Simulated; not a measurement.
# Cu4Sm2, PBE0: a self-consistent calculation at fixed positions

Program: an electronic-structure code (development build), plane waves with its own PAW datasets. The cell is a known structure type with other elements put in, at an estimated volume. It was generated, and needn't be a real material.

## Input

Lengths are in Å, energies in eV and positions fractional. Keys for the starting density, mixing and convergence are left out.

```yaml
crystal:
  lattice:
    - [4.03599, 0.0, 0.0]
    - [0.0, 4.03599, 0.0]
    - [0.0, 0.0, 6.158121]
  atoms:
    - { symbol: Cu, position: [0.0, 0.0, 0.0] }
    - { symbol: Cu, position: [0.5, 0.5, 0.0] }
    - { symbol: Cu, position: [0.0, 0.5, 0.27] }
    - { symbol: Cu, position: [0.5, 0.0, 0.73] }
    - { symbol: Sm, position: [0.0, 0.5, 0.7] }
    - { symbol: Sm, position: [0.5, 0.0, 0.3] }
kpoints:
  mp_grid: { grid: [3, 3, 2], shift: [0, 0, 0] }
magnetization:
  spin_polarized: false
scf:
  occupations: { method: gaussian, width: 0.0172 }
hamiltonian:
  pseudopotentials: { kind: paw }
  xc: pbe0
basis:
  ecutwfc: 420
```

## Result

The hybrid ran on the mesh above. Its free energy and density were then corrected to a 5×5×3 mesh, by adding the change that a PBE run showed between the two meshes.

- Free energy: -42974.0293 eV per cell, -7162.3382 eV per atom (its zero depends on the PAW datasets)
- Valence electrons: 108
- Spin: not polarised

Electrons near each atom are the smooth valence density's integral over a sphere (radii in Å: Cu 1.40, Sm 1.40). The spheres may overlap, only waves up to 11 Å⁻¹ are summed, and the values aren't ionic charges.

| Atom | Electrons |
|---|---|
| Cu 1 | 18.75 |
| Cu 2 | 18.75 |
| Cu 3 | 18.76 |
| Cu 4 | 18.76 |
| Sm 5 | 13.92 |
| Sm 6 | 13.92 |

Long-wave Fourier components of the smooth valence density, as its integral over the cell times exp(-iG·r), in electrons:

| h k l | d, Å | Re | Im |
|---|---|---|---|
| 0 0 1 | 6.158 | 22.7 | 0.00 |
| 0 1 1 | 3.376 | 0.00 | 12.0 |
| 0 1 -1 | 3.376 | 0.00 | -12.0 |
| 1 0 1 | 3.376 | 0.00 | -12.0 |
| 1 0 -1 | 3.376 | 0.00 | 12.0 |
| 0 0 2 | 3.079 | -13.5 | 0.00 |
| 1 1 0 | 2.854 | -16.6 | 0.00 |
| 1 -1 0 | 2.854 | -16.6 | 0.00 |
| 1 1 1 | 2.589 | 35.1 | 0.00 |
| 1 1 -1 | 2.589 | 35.1 | 0.00 |
| 1 -1 1 | 2.589 | 35.1 | 0.00 |
| 1 -1 -1 | 2.589 | 35.1 | 0.00 |
| 0 1 2 | 2.448 | 0.00 | 1.60 |
| 0 1 -2 | 2.448 | 0.00 | -1.60 |

This state isn't known to be the ground state.
